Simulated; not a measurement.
# EuF2, PBE +U with spin-orbit coupling: a self-consistent calculation at fixed positions

Program: an electronic-structure code (development build), plane waves with its own PAW datasets. The cell is a known structure type with other elements put in, at an estimated volume. It was generated, and needn't be a real material.

## Input

Lengths are in Å, energies in eV and positions fractional. Keys for the starting density, mixing and convergence are left out.

```yaml
crystal:
  lattice:
    - [0.0, 2.95544726, 2.95544726]
    - [2.95544726, 0.0, 2.95544726]
    - [2.95544726, 2.95544726, 0.0]
  atoms:
    - { symbol: Eu, position: [0.0, 0.0, 0.0] }
    - { symbol: F, position: [0.25, 0.25, 0.25] }
    - { symbol: F, position: [0.75, 0.75, 0.75] }
kpoints:
  mp_grid: { grid: [5, 5, 5], shift: [0.0, 0.0, 0.0] }
magnetization:
  noncollinear: true
  spin_orbit: true
scf:
  occupations: { method: fermi_dirac, width: 0.0659 }
hamiltonian:
  pseudopotentials: { kind: paw_fr }
  xc: pbe
  hubbard:
    projectors: all-electron-ortho-atomic
    sites: [{ species: Eu, l: f, u_eff: 6.62 }]
basis:
  ecutwfc: 420
```

## Result

- Free energy: -10390.2737 eV per cell, -3463.4246 eV per atom (its zero depends on the PAW datasets)
- Energy extrapolated to zero smearing: -10390.2304 eV per cell
- Valence electrons: 31
- k-points at the start of the run: 10
- Spin: spinor wavefunctions, with every site's spin moment under 0.01 μB

Electrons near each atom are the smooth valence density's integral over a sphere (radii in Å: Eu 1.40, F 0.96). The spheres may overlap, only waves up to 11 Å⁻¹ are summed, and the values aren't ionic charges.

| Atom | Electrons |
|---|---|
| Eu 1 | 14.62 |
| F 2 | 6.70 |
| F 3 | 6.70 |

Eigenvalues of the Hubbard occupation matrices (spin and orbital together):

- Eu 1 4f: 0.00 0.00 0.00 0.00 0.01 0.01 0.29 0.29 1.00 1.00 1.00 1.00 1.00 1.00

Long-wave Fourier components of the smooth valence density, as its integral over the cell times exp(-iG·r), in electrons:

| h k l | d, Å | Re | Im |
|---|---|---|---|
| 0 0 1 | 3.413 | 10.7 | 0.00 |
| 0 1 0 | 3.413 | 10.7 | 0.00 |
| 1 0 0 | 3.413 | 10.7 | 0.00 |
| 1 1 1 | 3.413 | 10.7 | 0.00 |
| 0 1 1 | 2.955 | -1.36 | 0.00 |
| 1 0 1 | 2.955 | -1.36 | 0.00 |
| 1 1 0 | 2.955 | -1.36 | 0.00 |
| 0 1 -1 | 2.090 | 14.8 | 0.00 |
| 1 0 -1 | 2.090 | 14.8 | 0.00 |
| 1 1 2 | 2.090 | 14.8 | 0.00 |
| 1 2 1 | 2.090 | 14.8 | 0.00 |
| 1 -1 0 | 2.090 | 14.8 | 0.00 |
| 2 1 1 | 2.090 | 14.8 | 0.00 |
| 1 1 -1 | 1.782 | 4.87 | 0.00 |

A later search on this cell and these settings reached a lower state, so the state above isn't the ground state.
